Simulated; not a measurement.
# LiSi2Ir2, LDA with spin-orbit coupling: a self-consistent calculation at fixed positions

Program: an electronic-structure code (development build), plane waves with its own PAW datasets. The cell is a known structure type with other elements put in, then strained and with its atoms displaced. It was generated, and needn't be a real material.

## Input

Lengths are in Å, energies in eV and positions fractional. Keys for the starting density, mixing and convergence are left out.

```yaml
crystal:
  lattice:
    - [-0.113894, 3.64382, -0.066453]
    - [3.77034, -0.113894, -0.106023]
    - [1.95975, 1.847401, -4.691135]
  atoms:
    - { symbol: Li, position: [0.984, 0.002341, 0.992002] }
    - { symbol: Si, position: [0.375335, 0.402646, 0.250456] }
    - { symbol: Si, position: [0.589063, 0.635523, 0.758857] }
    - { symbol: Ir, position: [0.747209, 0.241406, 0.504362], spin: 1, spin_axis: [0.36229, 0.34152, -0.86724] }
    - { symbol: Ir, position: [0.232295, 0.7231, 0.514242], spin: 1, spin_axis: [0.36229, 0.34152, -0.86724] }
kpoints:
  mp_grid: { grid: [5, 5, 4], shift: [0.0, 0.0, 0.5] }
magnetization:
  noncollinear: true
  spin_orbit: true
scf:
  occupations: { method: gaussian, width: 0.0203 }
hamiltonian:
  pseudopotentials: { kind: paw_fr }
  xc: lda
basis:
  ecutwfc: 420
```

## Result

- Free energy: -24807.2729 eV per cell, -4961.4546 eV per atom (its zero depends on the PAW datasets)
- Energy extrapolated to zero smearing: -24807.2725 eV per cell
- Valence electrons: 45
- k-points at the start of the run: 100
- Spin: spinor wavefunctions, with every site's spin moment under 0.01 μB

Electrons near each atom are the smooth valence density's integral over a sphere (radii in Å: Li 1.40, Si 1.40, Ir 1.40). The spheres may overlap, only waves up to 11 Å⁻¹ are summed, and the values aren't ionic charges.

| Atom | Electrons |
|---|---|
| Li 1 | 2.93 |
| Si 2 | 5.17 |
| Si 3 | 5.37 |
| Ir 4 | 17.09 |
| Ir 5 | 17.07 |

Long-wave Fourier components of the smooth valence density, as its integral over the cell times exp(-iG·r), in electrons:

| h k l | d, Å | Re | Im |
|---|---|---|---|
| 0 0 1 | 4.597 | -24.3 | 1.69 |
| 0 1 1 | 3.554 | 0.39 | 0.44 |
| 1 0 1 | 3.428 | -0.33 | 0.14 |
| 0 1 0 | 3.411 | -1.54 | 0.09 |
| 1 0 0 | 3.338 | 0.73 | 0.02 |
| 1 -1 0 | 2.700 | -14.6 | 1.51 |
| 1 1 1 | 2.535 | -13.4 | -1.79 |
| 0 1 2 | 2.446 | 2.54 | -0.03 |
| 1 0 2 | 2.389 | 2.10 | 0.40 |
| 1 -1 -1 | 2.342 | 16.4 | 0.24 |
| 1 -1 1 | 2.315 | 16.0 | -1.32 |
| 0 1 -1 | 2.310 | 3.45 | 0.05 |
| 1 0 -1 | 2.300 | 0.99 | 0.03 |
| 0 0 2 | 2.298 | 15.0 | -1.46 |

This state isn't known to be the ground state.
